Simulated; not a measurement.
# NFe, a composed functional: a self-consistent calculation at fixed positions

Program: an electronic-structure code (development build), plane waves with its own PAW datasets. The cell is a known structure type with other elements put in, at an estimated volume. It was generated, and needn't be a real material.

## Input

Lengths are in Å, energies in eV and positions fractional. Keys for the starting density, mixing and convergence are left out.

```yaml
crystal:
  lattice:
    - [3.262429, 0.0, 0.0]
    - [0.0, 3.262429, 0.0]
    - [0.0, 0.0, 3.262429]
  atoms:
    - { symbol: "N", position: [0.0, 0.0, 0.0] }
    - { symbol: Fe, position: [0.5, 0.5, 0.5] }
kpoints:
  mp_grid: { grid: [6, 6, 6], shift: [0.0, 0.0, 0.0] }
magnetization:
  spin_polarized: false
scf:
  occupations: { method: fermi_dirac, width: 0.0339 }
  lower_state_search: "off"
hamiltonian:
  pseudopotentials: { kind: paw }
  xc:
    exchange: { pbe: { weight: 1.0, kappa: 0.563, mu: 0.2732 } }
    correlation: pbe
basis:
  ecutwfc: 420
```

## Result

- Free energy: -4872.7171 eV per cell, -2436.3586 eV per atom (its zero depends on the PAW datasets)
- Energy extrapolated to zero smearing: -4872.6975 eV per cell
- Valence electrons: 21
- k-points at the start of the run: 20
- Spin: not polarised

Electrons near each atom are the smooth valence density's integral over a sphere (radii in Å: N 1.02, Fe 1.40). The spheres may overlap, only waves up to 11 Å⁻¹ are summed, and the values aren't ionic charges.

| Atom | Electrons |
|---|---|
| N 1 | 4.19 |
| Fe 2 | 14.66 |

Long-wave Fourier components of the smooth valence density, as the integral over the cell of the density times exp(-iG·r), in electrons:

| h k l | d, Å | Re | Im |
|---|---|---|---|
| 0 0 1 | 3.262 | -8.31 | 0.00 |
| 0 1 0 | 3.262 | -8.31 | 0.00 |
| 1 0 0 | 3.262 | -8.31 | 0.00 |
| 0 1 1 | 2.307 | 11.9 | 0.00 |
| 0 1 -1 | 2.307 | 11.9 | 0.00 |
| 1 0 1 | 2.307 | 11.9 | 0.00 |
| 1 0 -1 | 2.307 | 11.9 | 0.00 |
| 1 1 0 | 2.307 | 11.9 | 0.00 |
| 1 -1 0 | 2.307 | 11.9 | 0.00 |
| 1 1 1 | 1.884 | -6.34 | 0.00 |
| 1 1 -1 | 1.884 | -6.34 | 0.00 |
| 1 -1 1 | 1.884 | -6.34 | 0.00 |
| 1 -1 -1 | 1.884 | -6.34 | 0.00 |
| 0 0 2 | 1.631 | 7.98 | 0.00 |

This state isn't known to be the ground state. Spin polarisation was switched off, and a magnetic state may lie much lower.
